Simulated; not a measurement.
# O7Sc2B2, r2SCAN: a self-consistent calculation at fixed positions

Program: an electronic-structure code (development build), plane waves with its own PAW datasets. The cell is a known structure type with other elements put in, at an estimated volume. It was generated, and needn't be a real material.

## Input

Lengths are in Å, energies in eV and positions fractional. Keys for the starting density, mixing and convergence are left out.

```yaml
crystal:
  lattice:
    - [3.053075, 3.989702, 0.0]
    - [3.053075, -3.989702, 0.0]
    - [0.971745, 0.0, -4.287536]
  atoms:
    - { symbol: O, position: [0.3934, 0.0782, 0.7863] }
    - { symbol: O, position: [0.9218, 0.6066, 0.2137] }
    - { symbol: O, position: [0.6066, 0.9218, 0.2137] }
    - { symbol: O, position: [0.0782, 0.3934, 0.7863] }
    - { symbol: O, position: [0.0, 0.0, 0.5] }
    - { symbol: O, position: [0.3934, 0.3934, 0.2792] }
    - { symbol: O, position: [0.6066, 0.6066, 0.7208] }
    - { symbol: Sc, position: [0.30944, 0.69056, 0.0] }
    - { symbol: Sc, position: [0.69056, 0.30944, 0.0] }
    - { symbol: B, position: [0.22379, 0.22379, 0.59156] }
    - { symbol: B, position: [0.77621, 0.77621, 0.40844] }
kpoints:
  mp_grid: { grid: [4, 4, 4], shift: [0.5, 0.5, 0.5] }
magnetization:
  spin_polarized: false
scf:
  occupations: { method: fermi_dirac }
  lower_state_search: "off"
hamiltonian:
  pseudopotentials: { kind: paw }
  xc: r2scan
basis:
  ecutwfc: 500
```

## Result

- Free energy: -8583.8362 eV per cell, -780.3487 eV per atom (its zero depends on the PAW datasets)
- Energy extrapolated to zero smearing: -8583.7011 eV per cell
- Valence electrons: 70
- k-points at the start of the run: 20
- Spin: not polarised

Electrons near each atom are the smooth valence density's integral over a sphere (radii in Å: O 0.95, Sc 1.40, B 1.15). The spheres may overlap, only waves up to 11 Å⁻¹ are summed, and the values aren't ionic charges.

| Atom | Electrons |
|---|---|
| O 1 | 5.84 |
| O 2 | 5.84 |
| O 3 | 5.84 |
| O 4 | 5.84 |
| O 5 | 5.79 |
| O 6 | 5.85 |
| O 7 | 5.85 |
| Sc 8 | 10.68 |
| Sc 9 | 10.68 |
| B 10 | 4.35 |
| B 11 | 4.35 |

Long-wave Fourier components of the smooth valence density, as its integral over the cell times exp(-iG·r), in electrons:

| h k l | d, Å | Re | Im |
|---|---|---|---|
| 0 1 0 | 4.772 | -7.54 | 0.00 |
| 1 0 0 | 4.772 | -7.54 | 0.00 |
| 0 0 1 | 4.287 | 10.7 | 0.00 |
| 1 -1 0 | 3.990 | -0.86 | 0.00 |
| 0 1 1 | 3.514 | -2.83 | 0.00 |
| 1 0 1 | 3.514 | -2.83 | 0.00 |
| 1 1 0 | 2.978 | -0.82 | 0.00 |
| 0 1 -1 | 2.941 | -13.0 | 0.00 |
| 1 0 -1 | 2.941 | -13.0 | 0.00 |
| 1 -1 1 | 2.921 | -18.4 | 0.00 |
| 1 -1 -1 | 2.921 | -18.4 | 0.00 |
| 1 1 1 | 2.747 | 16.3 | 0.00 |
| 1 -2 0 | 2.429 | 6.05 | 0.00 |
| 2 -1 0 | 2.429 | 6.05 | 0.00 |

This state isn't known to be the ground state.
